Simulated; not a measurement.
# Na3F3O3Mo, a composed functional: a self-consistent calculation at fixed positions

Program: an electronic-structure code (development build), plane waves with its own PAW datasets. The cell is a slab in vacuum. It was generated, and needn't be a real material.

## Input

Lengths are in Å, energies in eV and positions fractional. Keys for the starting density, mixing and convergence are left out.

```yaml
crystal:
  lattice:
    - [5.939544, 0.0, 0.0]
    - [2.621182, -5.094327, 0.0]
    - [0.0, 0.0, 20.73077391]
  atoms:
    - { symbol: Na, position: [0.538019, 0.421338, 0.5188401] }
    - { symbol: F, position: [0.744724, 0.216069, 0.43648301] }
    - { symbol: F, position: [0.935903, 0.08921, 0.55123718] }
    - { symbol: F, position: [0.858267, 0.546373, 0.50561036] }
    - { symbol: O, position: [0.378277, 0.134155, 0.53146263] }
    - { symbol: O, position: [0.155931, 0.325203, 0.41001846] }
    - { symbol: O, position: [0.261436, 0.781947, 0.45409828] }
    - { symbol: Mo, position: [0.123502, 0.138634, 0.47675299] }
    - { symbol: Na, position: [0.836296, 0.793031, 0.41070783] }
    - { symbol: Na, position: [0.766341, 0.809022, 0.58998154] }
kpoints:
  mp_grid: { grid: [4, 4, 1], shift: [0.0, 0.5, 0.0] }
magnetization:
  spin_polarized: false
scf:
  occupations: { method: cold, width: 0.0111 }
  lower_state_search: "off"
hamiltonian:
  pseudopotentials: { kind: paw }
  xc: { exchange: r2scan, correlation: pbesol }
efield:
  axis: 3
  dipole_correction: true
  amplitude: -0.042
basis:
  ecutwfc: 500
```

## Result

- Free energy: -13596.0344 eV per cell, -1359.6034 eV per atom (its zero depends on the PAW datasets)
- Energy extrapolated to zero smearing: -13596.0344 eV per cell
- Valence electrons: 80
- k-points at the start of the run: 8
- Spin: not polarised

Electrons near each atom are the smooth valence density's integral over a sphere (radii in Å: Na 1.40, F 0.96, O 0.95, Mo 1.40). The spheres may overlap, only waves up to 11 Å⁻¹ are summed, and the values aren't ionic charges.

| Atom | Electrons |
|---|---|
| Na 1 | 8.45 |
| F 2 | 6.74 |
| F 3 | 6.79 |
| F 4 | 6.76 |
| O 5 | 5.67 |
| O 6 | 5.64 |
| O 7 | 5.62 |
| Mo 8 | 13.26 |
| Na 9 | 8.18 |
| Na 10 | 8.20 |

Long-wave Fourier components of the smooth valence density, as its integral over the cell times exp(-iG·r), in electrons:

| h k l | d, Å | Re | Im |
|---|---|---|---|
| 0 0 1 | 20.731 | -74.3 | -5.08 |
| 0 0 2 | 10.365 | 58.8 | 8.50 |
| 0 0 3 | 6.910 | -38.0 | -9.19 |
| 1 0 0 | 5.281 | 13.6 | 8.70 |
| 0 0 4 | 5.183 | 17.2 | 7.10 |
| 1 0 1 | 5.118 | -15.6 | -10.9 |
| 1 0 -1 | 5.118 | -8.37 | -3.18 |
| 0 1 0 | 5.094 | 7.90 | -9.14 |
| 1 1 0 | 4.977 | -3.71 | -4.31 |
| 0 1 1 | 4.947 | -9.26 | 11.2 |
| 0 1 -1 | 4.947 | -4.57 | 8.28 |
| 1 1 1 | 4.839 | 1.57 | 5.18 |
| 1 1 -1 | 4.839 | 2.40 | 5.58 |
| 1 0 2 | 4.706 | 14.1 | 9.23 |

This state isn't known to be the ground state.
